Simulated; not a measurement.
# Mn12Cr, a composed functional: a self-consistent calculation at fixed positions

Program: an electronic-structure code (development build), plane waves with its own PAW datasets. The cell is a known structure type with other elements put in, at an estimated volume. It was generated, and needn't be a real material.

## Input

Lengths are in Å, energies in eV and positions fractional. Keys for the starting density, mixing and convergence are left out.

```yaml
crystal:
  lattice:
    - [0.0, 0.0, 4.689149]
    - [4.221209, -4.221209, 2.344575]
    - [4.221209, 4.221209, -2.344575]
  atoms:
    - { symbol: Mn, position: [0.0, 0.36, 0.36] }
    - { symbol: Mn, position: [0.36, 0.64, 0.36] }
    - { symbol: Mn, position: [0.0, 0.64, 0.64] }
    - { symbol: Mn, position: [0.64, 0.36, 0.64] }
    - { symbol: Mn, position: [0.5, 0.0, 0.5] }
    - { symbol: Mn, position: [0.5, 0.5, 0.0] }
    - { symbol: Mn, position: [0.0, 0.0, 0.5] }
    - { symbol: Mn, position: [0.0, 0.5, 0.0] }
    - { symbol: Mn, position: [0.5, 0.78, 0.78] }
    - { symbol: Mn, position: [0.28, 0.22, 0.78] }
    - { symbol: Mn, position: [0.5, 0.22, 0.22] }
    - { symbol: Mn, position: [0.72, 0.78, 0.22] }
    - { symbol: Cr, position: [0.0, 0.0, 0.0] }
kpoints:
  mp_grid: { grid: [5, 3, 3], shift: [0.0, 0.5, 0.5] }
magnetization:
  spin_polarized: false
scf:
  occupations: { method: fermi_dirac }
  lower_state_search: "off"
hamiltonian:
  pseudopotentials: { kind: paw }
  xc: { exchange: { pbe: 0.32, b88: 0.68 }, correlation: pbe }
basis:
  ecutwfc: 420
```

## Result

- Free energy: -50219.7342 eV per cell, -3863.0565 eV per atom (its zero depends on the PAW datasets)
- Energy extrapolated to zero smearing: -50219.3737 eV per cell
- Valence electrons: 194
- k-points at the start of the run: 16
- Spin: not polarised

Electrons near each atom are the smooth valence density's integral over a sphere (radii in Å: Mn 1.40, Cr 1.40). The spheres may overlap, only waves up to 11 Å⁻¹ are summed, and the values aren't ionic charges.

| Atom | Electrons |
|---|---|
| Mn 1 | 14.73 |
| Mn 2 | 14.73 |
| Mn 3 | 14.73 |
| Mn 4 | 14.73 |
| Mn 5 | 15.09 |
| Mn 6 | 15.09 |
| Mn 7 | 15.09 |
| Mn 8 | 15.09 |
| Mn 9 | 14.85 |
| Mn 10 | 14.85 |
| Mn 11 | 14.85 |
| Mn 12 | 14.85 |
| Cr 13 | 12.84 |

Long-wave Fourier components of the smooth valence density, as its integral over the cell times exp(-iG·r), in electrons:

| h k l | d, Å | Re | Im |
|---|---|---|---|
| 0 0 1 | 5.970 | -11.9 | 0.00 |
| 0 1 0 | 5.970 | -11.9 | 0.00 |
| 0 1 1 | 4.221 | -16.3 | 0.00 |
| 0 1 -1 | 4.221 | -16.3 | 0.00 |
| 1 0 -1 | 4.099 | -9.01 | 0.00 |
| 1 1 0 | 4.099 | -9.01 | 0.00 |
| 1 1 -1 | 4.099 | -9.01 | 0.00 |
| 1 0 0 | 4.099 | -9.01 | 0.00 |
| 0 0 2 | 2.985 | 4.47 | 0.00 |
| 0 2 0 | 2.985 | 4.47 | 0.00 |
| 1 0 1 | 2.941 | 7.54 | 0.00 |
| 1 0 -2 | 2.941 | 7.54 | 0.00 |
| 1 1 1 | 2.941 | 7.54 | 0.00 |
| 1 1 -2 | 2.941 | 7.54 | 0.00 |

This state isn't known to be the ground state.
